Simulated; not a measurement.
# Cr3AlB4, a composed functional: a self-consistent calculation at fixed positions

Program: an electronic-structure code (development build), plane waves with its own PAW datasets. The cell is a slab in vacuum. It was generated, and needn't be a real material.

## Input

Lengths are in Å, energies in eV and positions fractional. Keys for the starting density, mixing and convergence are left out.

```yaml
crystal:
  lattice:
    - [2.904487, 0.0, 0.0]
    - [-0.080729, -7.894968, 0.0]
    - [0.0, 0.0, 18.50207979]
  atoms:
    - { symbol: Cr, position: [0.4894, 0.997917, 0.53826694] }
    - { symbol: Cr, position: [0.993978, 0.291723, 0.54023478] }
    - { symbol: Cr, position: [0.008211, 0.700295, 0.54059219] }
    - { symbol: Al, position: [0.492271, 0.494056, 0.46206092] }
    - { symbol: B, position: [0.00844, 0.102342, 0.45940781] }
    - { symbol: B, position: [0.987632, 0.896774, 0.46003741] }
    - { symbol: B, position: [0.492829, 0.219791, 0.46046424] }
    - { symbol: B, position: [0.491396, 0.778877, 0.45999961] }
kpoints:
  mp_grid: { grid: [6, 3, 1], shift: [0.5, 0.0, 0.0] }
magnetization:
  spin_polarized: false
scf:
  occupations: { method: cold, width: 0.0746 }
  lower_state_search: "off"
hamiltonian:
  pseudopotentials: { kind: paw }
  xc: { exchange: r2scan, correlation: pbe }
efield:
  axis: 3
  dipole_correction: true
basis:
  ecutwfc: 500
```

## Result

- Free energy: -11304.9891 eV per cell, -1413.1236 eV per atom (its zero depends on the PAW datasets)
- Energy extrapolated to zero smearing: -11304.9892 eV per cell
- Valence electrons: 57
- k-points at the start of the run: 9
- Spin: not polarised

Electrons near each atom are the smooth valence density's integral over a sphere (radii in Å: Cr 1.40, Al 1.40, B 1.15). The spheres may overlap, only waves up to 11 Å⁻¹ are summed, and the values aren't ionic charges.

| Atom | Electrons |
|---|---|
| Cr 1 | 13.61 |
| Cr 2 | 13.49 |
| Cr 3 | 13.42 |
| Al 4 | 2.32 |
| B 5 | 3.46 |
| B 6 | 3.45 |
| B 7 | 3.23 |
| B 8 | 3.17 |

Long-wave Fourier components of the smooth valence density, as its integral over the cell times exp(-iG·r), in electrons:

| h k l | d, Å | Re | Im |
|---|---|---|---|
| 0 0 1 | 18.502 | -54.4 | 6.61 |
| 0 0 2 | 9.251 | 47.0 | -12.6 |
| 0 1 0 | 7.895 | 8.74 | -0.09 |
| 0 1 1 | 7.261 | -8.42 | 0.49 |
| 0 1 -1 | 7.261 | -8.34 | -0.31 |
| 0 0 3 | 6.167 | -36.5 | 17.4 |
| 0 1 2 | 6.005 | 7.42 | -0.88 |
| 0 1 -2 | 6.005 | 7.29 | 0.68 |
| 0 1 3 | 4.860 | -5.94 | 1.22 |
| 0 1 -3 | 4.860 | -5.79 | -1.00 |
| 0 0 4 | 4.625 | 24.7 | -20.7 |
| 0 1 4 | 3.991 | 4.22 | -1.51 |
| 0 1 -4 | 3.991 | 4.08 | 1.28 |
| 0 2 0 | 3.947 | -8.90 | -0.57 |

This state isn't known to be the ground state.
